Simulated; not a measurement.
# SY, PBEsol: a self-consistent calculation at fixed positions

Program: an electronic-structure code (development build), plane waves with its own PAW datasets. The cell is a known structure type with other elements put in, then strained and with its atoms displaced. It was generated, and needn't be a real material.

## Input

Lengths are in Å, energies in eV and positions fractional. Keys for the starting density, mixing and convergence are left out.

```yaml
crystal:
  lattice:
    - [-0.019027, 2.787556, 2.818488]
    - [2.792889, -0.010579, 2.81004]
    - [2.787422, 2.77364, -0.005111]
  atoms:
    - { symbol: S, position: [0.476486, 0.411329, 0.58051] }
    - { symbol: "Y", position: [0.956321, 0.940206, 0.113699] }
kpoints:
  mp_grid: { grid: [6, 6, 6], shift: [0.0, 0.0, 0.5] }
magnetization:
  spin_polarized: false
scf:
  occupations: { method: fermi_dirac }
  lower_state_search: "off"
hamiltonian:
  pseudopotentials: { kind: paw }
  xc: pbesol
basis:
  ecutwfc: 420
```

## Result

- Free energy: -4684.1090 eV per cell, -2342.0545 eV per atom (its zero depends on the PAW datasets)
- Energy extrapolated to zero smearing: -4684.0937 eV per cell
- Valence electrons: 17
- k-points at the start of the run: 108
- Spin: not polarised

Electrons near each atom are the smooth valence density's integral over a sphere (radii in Å: S 1.32, Y 1.40). The spheres may overlap, only waves up to 11 Å⁻¹ are summed, and the values aren't ionic charges.

| Atom | Electrons |
|---|---|
| S 1 | 5.45 |
| Y 2 | 8.94 |

Long-wave Fourier components of the smooth valence density, as its integral over the cell times exp(-iG·r), in electrons:

| h k l | d, Å | Re | Im |
|---|---|---|---|
| 1 0 0 | 3.250 | 2.53 | 1.12 |
| 0 1 0 | 3.237 | 2.78 | 0.49 |
| 0 0 1 | 3.228 | 1.68 | -2.30 |
| 1 1 1 | 3.221 | 2.76 | -0.97 |
| 1 1 0 | 2.817 | 5.65 | 4.46 |
| 0 1 1 | 2.800 | 6.84 | -1.49 |
| 1 0 1 | 2.786 | 6.47 | -2.84 |
| 1 0 -1 | 1.990 | 2.17 | 2.80 |
| 1 -1 0 | 1.983 | 3.46 | -0.60 |
| 2 1 1 | 1.982 | 3.44 | 0.85 |
| 1 2 1 | 1.981 | 3.19 | 1.39 |
| 0 1 -1 | 1.980 | 1.65 | 3.12 |
| 1 1 2 | 1.966 | 2.65 | -2.12 |
| 2 1 0 | 1.700 | 1.00 | 1.38 |

This state isn't known to be the ground state.
